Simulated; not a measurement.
# B6Ce3C3, PBE: a self-consistent calculation at fixed positions

Program: an electronic-structure code (development build), plane waves with its own PAW datasets. The cell is strained, with displaced atoms. It was generated, and needn't be a real material.

## Input

Lengths are in Å, energies in eV and positions fractional. Keys for the starting density, mixing and convergence are left out.

```yaml
crystal:
  lattice:
    - [3.076353, 1.929318, 3.853632]
    - [-3.263328, 1.882094, 4.0424]
    - [-0.134386, -3.962947, 4.025103]
  atoms:
    - { symbol: B, position: [0.772694, 0.227136, 0.498842] }
    - { symbol: B, position: [0.497879, 0.770604, 0.225213] }
    - { symbol: B, position: [0.220707, 0.503158, 0.772526] }
    - { symbol: B, position: [0.221618, 0.776559, 0.50879] }
    - { symbol: B, position: [0.502132, 0.221795, 0.780662] }
    - { symbol: B, position: [0.776522, 0.498772, 0.227008] }
    - { symbol: Ce, position: [0.996067, 0.006685, 0.006686] }
    - { symbol: C, position: [0.004736, 0.996659, 0.499405] }
    - { symbol: C, position: [0.501952, 0.994816, 0.000682] }
    - { symbol: C, position: [0.000577, 0.50912, 0.99225] }
    - { symbol: Ce, position: [0.319205, 0.313756, 0.320318] }
    - { symbol: Ce, position: [0.680412, 0.684624, 0.686836] }
kpoints:
  mp_grid: { grid: [4, 4, 4], shift: [0.5, 0.0, 0.5] }
magnetization:
  spin_polarized: false
scf:
  occupations: { method: fermi_dirac }
  lower_state_search: "off"
hamiltonian:
  pseudopotentials: { kind: paw }
  xc: pbe
basis:
  ecutwfc: 420
```

## Result

- Free energy: -21420.5196 eV per cell, -1785.0433 eV per atom (its zero depends on the PAW datasets)
- Energy extrapolated to zero smearing: -21420.3507 eV per cell
- Valence electrons: 66
- k-points at the start of the run: 32
- Spin: not polarised

Electrons near each atom are the smooth valence density's integral over a sphere (radii in Å: B 1.15, Ce 1.40, C 1.06). The spheres may overlap, only waves up to 11 Å⁻¹ are summed, and the values aren't ionic charges.

| Atom | Electrons |
|---|---|
| B 1 | 3.46 |
| B 2 | 3.42 |
| B 3 | 3.47 |
| B 4 | 3.64 |
| B 5 | 3.41 |
| B 6 | 3.36 |
| Ce 7 | 9.34 |
| C 8 | 4.33 |
| C 9 | 4.21 |
| C 10 | 4.17 |
| Ce 11 | 9.42 |
| Ce 12 | 9.43 |

Long-wave Fourier components of the smooth valence density, as its integral over the cell times exp(-iG·r), in electrons:

| h k l | d, Å | Re | Im |
|---|---|---|---|
| 0 0 1 | 5.316 | 1.72 | 0.03 |
| 0 1 0 | 5.097 | 1.85 | 0.03 |
| 1 0 0 | 4.953 | 1.52 | 0.15 |
| 0 1 1 | 4.212 | -2.98 | -0.35 |
| 1 1 0 | 4.126 | -2.58 | -0.07 |
| 1 0 1 | 3.982 | -2.46 | 0.41 |
| 1 1 1 | 3.968 | -1.44 | -0.58 |
| 1 0 -1 | 3.348 | 9.35 | 0.53 |
| 0 1 -1 | 3.308 | 9.52 | 0.49 |
| 1 -1 0 | 3.166 | 8.47 | 0.05 |
| 1 1 -1 | 2.832 | -3.66 | 0.28 |
| 1 -1 -1 | 2.766 | -3.38 | 0.78 |
| 1 1 2 | 2.681 | 2.34 | -0.56 |
| 1 -1 1 | 2.676 | -3.62 | 0.05 |

This state isn't known to be the ground state.
